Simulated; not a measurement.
# SbNaF6, PBE: a self-consistent calculation at fixed positions

Program: an electronic-structure code (development build), plane waves with its own PAW datasets. The cell matches entry 2101697 of the Crystallography Open Database, at 0.976 times its volume per atom.

## Input

Lengths are in Å, energies in eV and positions fractional. Keys for the starting density, mixing and convergence are left out.

```yaml
crystal:
  lattice:
    - [0.0, 4.066281, 4.066281]
    - [4.066281, 0.0, 4.066281]
    - [4.066281, 4.066281, 0.0]
  atoms:
    - { symbol: Sb, position: [0.0, 0.0, 0.0] }
    - { symbol: Na, position: [0.5, 0.5, 0.5] }
    - { symbol: F, position: [0.774, 0.226, 0.226] }
    - { symbol: F, position: [0.226, 0.774, 0.226] }
    - { symbol: F, position: [0.226, 0.774, 0.774] }
    - { symbol: F, position: [0.774, 0.226, 0.774] }
    - { symbol: F, position: [0.226, 0.226, 0.774] }
    - { symbol: F, position: [0.774, 0.774, 0.226] }
kpoints:
  mp_grid: { grid: [4, 4, 4], shift: [0.0, 0.0, 0.0] }
magnetization:
  spin_polarized: false
scf:
  occupations: { method: fermi_dirac }
  lower_state_search: "off"
hamiltonian:
  pseudopotentials: { kind: paw }
  xc: pbe
basis:
  ecutwfc: 420
```

## Result

- Free energy: -12823.8670 eV per cell, -1602.9834 eV per atom (its zero depends on the PAW datasets)
- Energy extrapolated to zero smearing: -12823.8670 eV per cell
- Valence electrons: 66
- k-points at the start of the run: 8
- Spin: not polarised

Electrons near each atom are the smooth valence density's integral over a sphere (radii in Å: Sb 1.40, Na 1.40, F 0.96). The spheres may overlap, only waves up to 11 Å⁻¹ are summed, and the values aren't ionic charges.

| Atom | Electrons |
|---|---|
| Sb 1 | 15.04 |
| Na 2 | 8.46 |
| F 3 | 6.79 |
| F 4 | 6.79 |
| F 5 | 6.79 |
| F 6 | 6.79 |
| F 7 | 6.79 |
| F 8 | 6.79 |

Long-wave Fourier components of the smooth valence density, as its integral over the cell times exp(-iG·r), in electrons:

| h k l | d, Å | Re | Im |
|---|---|---|---|
| 1 1 1 | 4.695 | 9.37 | 0.00 |
| 0 1 0 | 4.695 | 9.37 | 0.00 |
| 1 0 0 | 4.695 | 9.37 | 0.00 |
| 0 0 1 | 4.695 | 9.37 | 0.00 |
| 0 1 1 | 4.066 | 30.7 | 0.00 |
| 1 0 1 | 4.066 | 30.7 | 0.00 |
| 1 1 0 | 4.066 | 30.7 | 0.00 |
| 1 -1 0 | 2.875 | 5.16 | 0.00 |
| 1 2 1 | 2.875 | 5.16 | 0.00 |
| 2 1 1 | 2.875 | 5.16 | 0.00 |
| 0 1 -1 | 2.875 | 5.16 | 0.00 |
| 1 0 -1 | 2.875 | 5.16 | 0.00 |
| 1 1 2 | 2.875 | 5.16 | 0.00 |
| 0 2 1 | 2.452 | -0.03 | 0.00 |

This state isn't known to be the ground state.
